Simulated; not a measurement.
# C3Pd3Cs3, PBE: a self-consistent calculation at fixed positions

Program: an electronic-structure code (development build), plane waves with its own PAW datasets. The cell is a known structure type with other elements put in, then strained and with its atoms displaced. It was generated, and needn't be a real material.

## Input

Lengths are in Å, energies in eV and positions fractional. Keys for the starting density, mixing and convergence are left out.

```yaml
crystal:
  lattice:
    - [4.002586, 6.890766, 0.023328]
    - [-3.630029, 6.67567, 0.008684]
    - [0.00789, 0.009958, 4.160688]
  atoms:
    - { symbol: C, position: [0.325449, 0.352832, 0.996217] }
    - { symbol: C, position: [0.663558, 0.657527, 0.006953] }
    - { symbol: C, position: [0.012222, 0.998736, 0.476311] }
    - { symbol: Pd, position: [0.257296, 0.732104, 0.999458] }
    - { symbol: Pd, position: [0.715533, 0.036288, 0.97866] }
    - { symbol: Pd, position: [0.98598, 0.267973, 0.009919] }
    - { symbol: Cs, position: [0.598648, 0.42702, 0.472743] }
    - { symbol: Cs, position: [0.406772, 0.982018, 0.489702] }
    - { symbol: Cs, position: [0.99242, 0.60293, 0.485492] }
kpoints:
  mp_grid: { grid: [3, 3, 4], shift: [0.0, 0.0, 0.0] }
magnetization:
  spin_polarized: false
scf:
  occupations: { method: fermi_dirac }
  lower_state_search: "off"
hamiltonian:
  pseudopotentials: { kind: paw }
  xc: pbe
basis:
  ecutwfc: 420
```

## Result

- Free energy: -38665.9653 eV per cell, -4296.2184 eV per atom (its zero depends on the PAW datasets)
- Energy extrapolated to zero smearing: -38665.7715 eV per cell
- Valence electrons: 93
- k-points at the start of the run: 19
- Spin: not polarised

Electrons near each atom are the smooth valence density's integral over a sphere (radii in Å: C 1.06, Pd 1.40, Cs 1.40). The spheres may overlap, only waves up to 11 Å⁻¹ are summed, and the values aren't ionic charges.

| Atom | Electrons |
|---|---|
| C 1 | 3.08 |
| C 2 | 3.13 |
| C 3 | 3.02 |
| Pd 4 | 16.95 |
| Pd 5 | 16.93 |
| Pd 6 | 16.94 |
| Cs 7 | 6.73 |
| Cs 8 | 6.72 |
| Cs 9 | 6.72 |

Long-wave Fourier components of the smooth valence density, as its integral over the cell times exp(-iG·r), in electrons:

| h k l | d, Å | Re | Im |
|---|---|---|---|
| 1 0 0 | 6.808 | 7.56 | 1.24 |
| 1 1 0 | 6.775 | 12.4 | -0.84 |
| 0 1 0 | 6.492 | 6.80 | -1.64 |
| 0 0 1 | 4.161 | 31.0 | -1.04 |
| 2 1 0 | 3.984 | -9.73 | -20.7 |
| 1 -1 0 | 3.812 | -18.9 | 19.3 |
| 1 2 0 | 3.795 | -10.1 | 19.5 |
| 1 0 1 | 3.559 | 5.74 | -0.53 |
| 1 1 1 | 3.553 | 7.54 | 1.46 |
| 1 0 -1 | 3.541 | 8.11 | 1.76 |
| 1 1 -1 | 3.538 | 13.2 | 2.33 |
| 0 1 -1 | 3.504 | 7.01 | -5.95 |
| 0 1 1 | 3.502 | 6.30 | -1.84 |
| 2 0 0 | 3.404 | -5.50 | -2.27 |

This state isn't known to be the ground state.
